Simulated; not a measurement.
# Al2LuZn2, a composed functional: a self-consistent calculation at fixed positions

Program: an electronic-structure code (development build), plane waves with its own PAW datasets. The cell is a known structure type with other elements put in, then strained and with its atoms displaced. It was generated, and needn't be a real material.

## Input

Lengths are in Å, energies in eV and positions fractional. Keys for the starting density, mixing and convergence are left out.

```yaml
crystal:
  lattice:
    - [-0.056947, 4.194918, 0.017645]
    - [4.248367, -0.056947, 0.0697]
    - [2.006271, 2.046344, -5.426911]
  atoms:
    - { symbol: Al, position: [0.755614, 0.26503, 0.504398] }
    - { symbol: Al, position: [0.259729, 0.796928, 0.456432] }
    - { symbol: Lu, position: [0.927341, 0.001463, 0.996623] }
    - { symbol: Zn, position: [0.370727, 0.388552, 0.212032] }
    - { symbol: Zn, position: [0.63504, 0.663736, 0.766283] }
kpoints:
  mp_grid: { grid: [5, 5, 4], shift: [0.5, 0.5, 0.0] }
magnetization:
  spin_polarized: false
scf:
  occupations: { method: fermi_dirac, width: 0.0427 }
  lower_state_search: "off"
hamiltonian:
  pseudopotentials: { kind: paw }
  xc: { exchange: { b88: 0.48, rpw86: 0.52 }, correlation: lda }
basis:
  ecutwfc: 420
```

## Result

- Free energy: -22728.1181 eV per cell, -4545.6236 eV per atom (its zero depends on the PAW datasets)
- Energy extrapolated to zero smearing: -22728.1132 eV per cell
- Valence electrons: 55
- k-points at the start of the run: 51
- Spin: not polarised

Electrons near each atom are the smooth valence density's integral over a sphere (radii in Å: Al 1.40, Lu 1.40, Zn 1.40). The spheres may overlap, only waves up to 11 Å⁻¹ are summed, and the values aren't ionic charges.

| Atom | Electrons |
|---|---|
| Al 1 | 2.15 |
| Al 2 | 2.15 |
| Lu 3 | 22.78 |
| Zn 4 | 11.57 |
| Zn 5 | 11.53 |

Long-wave Fourier components of the smooth valence density, as its integral over the cell times exp(-iG·r), in electrons:

| h k l | d, Å | Re | Im |
|---|---|---|---|
| 0 0 1 | 5.468 | 21.7 | 0.24 |
| 0 1 0 | 4.002 | 7.53 | 1.85 |
| 1 0 0 | 3.928 | 4.48 | 8.92 |
| 0 1 1 | 3.914 | 3.14 | 1.83 |
| 1 0 1 | 3.904 | 0.75 | 8.18 |
| 1 -1 0 | 3.025 | 31.1 | 10.1 |
| 1 1 1 | 2.944 | 30.0 | 5.96 |
| 0 1 -1 | 2.812 | 26.5 | -2.84 |
| 1 0 -1 | 2.764 | 24.8 | 6.01 |
| 1 0 2 | 2.739 | 20.6 | 8.52 |
| 0 0 2 | 2.734 | 1.74 | -1.22 |
| 0 1 2 | 2.722 | 21.7 | 0.37 |
| 1 -1 1 | 2.666 | 16.7 | 8.04 |
| 1 -1 -1 | 2.628 | 17.9 | 7.02 |

This state isn't known to be the ground state.
